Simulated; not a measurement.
# CsHgBe3O6, PBE: a self-consistent calculation at fixed positions

Program: an electronic-structure code (development build), plane waves with its own PAW datasets. The cell is a known structure type with other elements put in, then strained and with its atoms displaced. It was generated, and needn't be a real material.

## Input

Lengths are in Å, energies in eV and positions fractional. Keys for the starting density, mixing and convergence are left out.

```yaml
crystal:
  lattice:
    - [5.661156, 0.008838, 0.046259]
    - [0.008838, 5.618702, -0.037891]
    - [0.046259, -0.037891, 5.669655]
  atoms:
    - { symbol: Cs, position: [0.986032, 0.012024, 0.018705] }
    - { symbol: Hg, position: [0.499073, 0.500268, 0.4972] }
    - { symbol: Be, position: [0.980071, 0.504712, 0.512503] }
    - { symbol: Be, position: [0.519024, 0.008029, 0.501752] }
    - { symbol: Be, position: [0.514623, 0.498797, 0.995759] }
    - { symbol: O, position: [0.00346, 0.243378, 0.506337] }
    - { symbol: O, position: [0.985758, 0.772297, 0.50146] }
    - { symbol: O, position: [0.534116, 0.032276, 0.234445] }
    - { symbol: O, position: [0.496491, 0.987243, 0.770422] }
    - { symbol: O, position: [0.227298, 0.523064, 0.994888] }
    - { symbol: O, position: [0.742214, 0.471561, 0.99275] }
kpoints:
  mp_grid: { grid: [3, 3, 3], shift: [0.0, 0.0, 0.0] }
magnetization:
  spin_polarized: false
scf:
  occupations: { method: fermi_dirac }
  lower_state_search: "off"
hamiltonian:
  pseudopotentials: { kind: paw }
  xc: pbe
basis:
  ecutwfc: 420
```

## Result

- Free energy: -23157.4684 eV per cell, -2105.2244 eV per atom (its zero depends on the PAW datasets)
- Energy extrapolated to zero smearing: -23157.1830 eV per cell
- Valence electrons: 71
- k-points at the start of the run: 14
- Spin: not polarised

Electrons near each atom are the smooth valence density's integral over a sphere (radii in Å: Cs 1.40, Hg 1.40, Be 1.31, O 0.95). The spheres may overlap, only waves up to 11 Å⁻¹ are summed, and the values aren't ionic charges.

| Atom | Electrons |
|---|---|
| Cs 1 | 6.67 |
| Hg 2 | 18.28 |
| Be 3 | 3.99 |
| Be 4 | 3.62 |
| Be 5 | 4.50 |
| O 6 | 5.49 |
| O 7 | 5.47 |
| O 8 | 5.47 |
| O 9 | 5.45 |
| O 10 | 5.39 |
| O 11 | 5.64 |

Long-wave Fourier components of the smooth valence density, as its integral over the cell times exp(-iG·r), in electrons:

| h k l | d, Å | Re | Im |
|---|---|---|---|
| 0 0 1 | 5.669 | -10.6 | -0.20 |
| 1 0 0 | 5.661 | -11.3 | 2.45 |
| 0 1 0 | 5.618 | -10.9 | -1.43 |
| 1 0 1 | 4.039 | 9.07 | 0.14 |
| 0 1 -1 | 4.018 | 10.2 | 0.13 |
| 1 1 0 | 3.994 | 10.6 | 1.69 |
| 1 -1 0 | 3.981 | 7.86 | 0.91 |
| 1 0 -1 | 3.973 | 6.60 | 0.33 |
| 0 1 1 | 3.964 | 7.43 | -1.20 |
| 1 -1 1 | 3.291 | -12.7 | -0.57 |
| 1 1 1 | 3.268 | -5.65 | -0.92 |
| 1 1 -1 | 3.262 | -10.9 | 1.02 |
| 1 -1 -1 | 3.226 | -12.2 | 0.78 |
| 0 0 2 | 2.834 | 24.4 | 0.27 |

This state isn't known to be the ground state.
